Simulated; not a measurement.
# Cu2O4H4, a composed functional +U: a self-consistent calculation at fixed positions

Program: an electronic-structure code (development build), plane waves with its own PAW datasets. The cell matches entry 9007849 of the Crystallography Open Database, at 1.048 times its volume per atom.

## Input

Lengths are in Å, energies in eV and positions fractional. Keys for the starting density, mixing and convergence are left out.

```yaml
crystal:
  lattice:
    - [2.993927, 0.0, 0.0]
    - [1.496963, -5.380657, 0.0]
    - [0.0, 0.0, -5.33992]
  atoms:
    - { symbol: Cu, position: [0.182, 0.636, 0.75] }
    - { symbol: Cu, position: [0.818, 0.364, 0.25] }
    - { symbol: O, position: [0.5583, 0.8834, 0.7466] }
    - { symbol: O, position: [0.4417, 0.1166, 0.2466] }
    - { symbol: O, position: [0.7994, 0.4012, 0.8033] }
    - { symbol: O, position: [0.2006, 0.5988, 0.3033] }
    - { symbol: H, position: [0.5058, 0.9884, 0.5882] }
    - { symbol: H, position: [0.4942, 0.0116, 0.0882] }
    - { symbol: H, position: [0.9001, 0.1998, 0.8086] }
    - { symbol: H, position: [0.0999, 0.8002, 0.3086] }
kpoints:
  mp_grid: { grid: [6, 4, 4], shift: [0.5, 0.0, 0.5] }
magnetization:
  spin_polarized: false
scf:
  occupations: { method: fermi_dirac, width: 0.0276 }
  lower_state_search: "off"
hamiltonian:
  pseudopotentials: { kind: paw }
  xc: { exchange: r2scan, correlation: pbe }
  hubbard:
    projectors: all-electron-ortho-atomic
    sites: [{ species: Cu, l: d, u_eff: 6.43 }]
basis:
  ecutwfc: 500
```

## Result

- Free energy: -15593.8577 eV per cell, -1559.3858 eV per atom (its zero depends on the PAW datasets)
- Energy extrapolated to zero smearing: -15593.8547 eV per cell
- Valence electrons: 66
- k-points at the start of the run: 24
- Spin: not polarised

Electrons near each atom are the smooth valence density's integral over a sphere (radii in Å: Cu 1.40, O 0.95, H 0.66). The spheres may overlap, only waves up to 11 Å⁻¹ are summed, and the values aren't ionic charges.

| Atom | Electrons |
|---|---|
| Cu 1 | 18.83 |
| Cu 2 | 18.83 |
| O 3 | 5.80 |
| O 4 | 5.80 |
| O 5 | 5.75 |
| O 6 | 5.75 |
| H 7 | 0.93 |
| H 8 | 0.93 |
| H 9 | 0.79 |
| H 10 | 0.79 |

Eigenvalues of the Hubbard occupation matrices (for one spin):

- Cu 1 3d: 0.76 0.99 1.00 1.00 1.00
- Cu 2 3d: 0.76 0.99 1.00 1.00 1.00

Long-wave Fourier components of the smooth valence density, as its integral over the cell times exp(-iG·r), in electrons:

| h k l | d, Å | Re | Im |
|---|---|---|---|
| 0 1 0 | 5.381 | -21.4 | 0.00 |
| 0 1 1 | 3.790 | -24.0 | -2.62 |
| 0 1 -1 | 3.790 | 24.0 | -2.62 |
| 1 0 0 | 2.884 | 6.10 | 0.00 |
| 1 1 0 | 2.884 | 6.10 | 0.00 |
| 0 2 0 | 2.690 | -0.08 | 0.00 |
| 0 0 2 | 2.670 | -42.4 | 4.48 |
| 1 0 1 | 2.538 | 14.0 | 2.52 |
| 1 0 -1 | 2.538 | -14.0 | 2.52 |
| 1 1 1 | 2.538 | -14.0 | -2.52 |
| 1 1 -1 | 2.538 | 14.0 | -2.52 |
| 0 2 1 | 2.403 | 11.8 | 1.89 |
| 0 2 -1 | 2.403 | -11.8 | 1.89 |
| 0 1 2 | 2.392 | 16.2 | -4.46 |

This state isn't known to be the ground state.
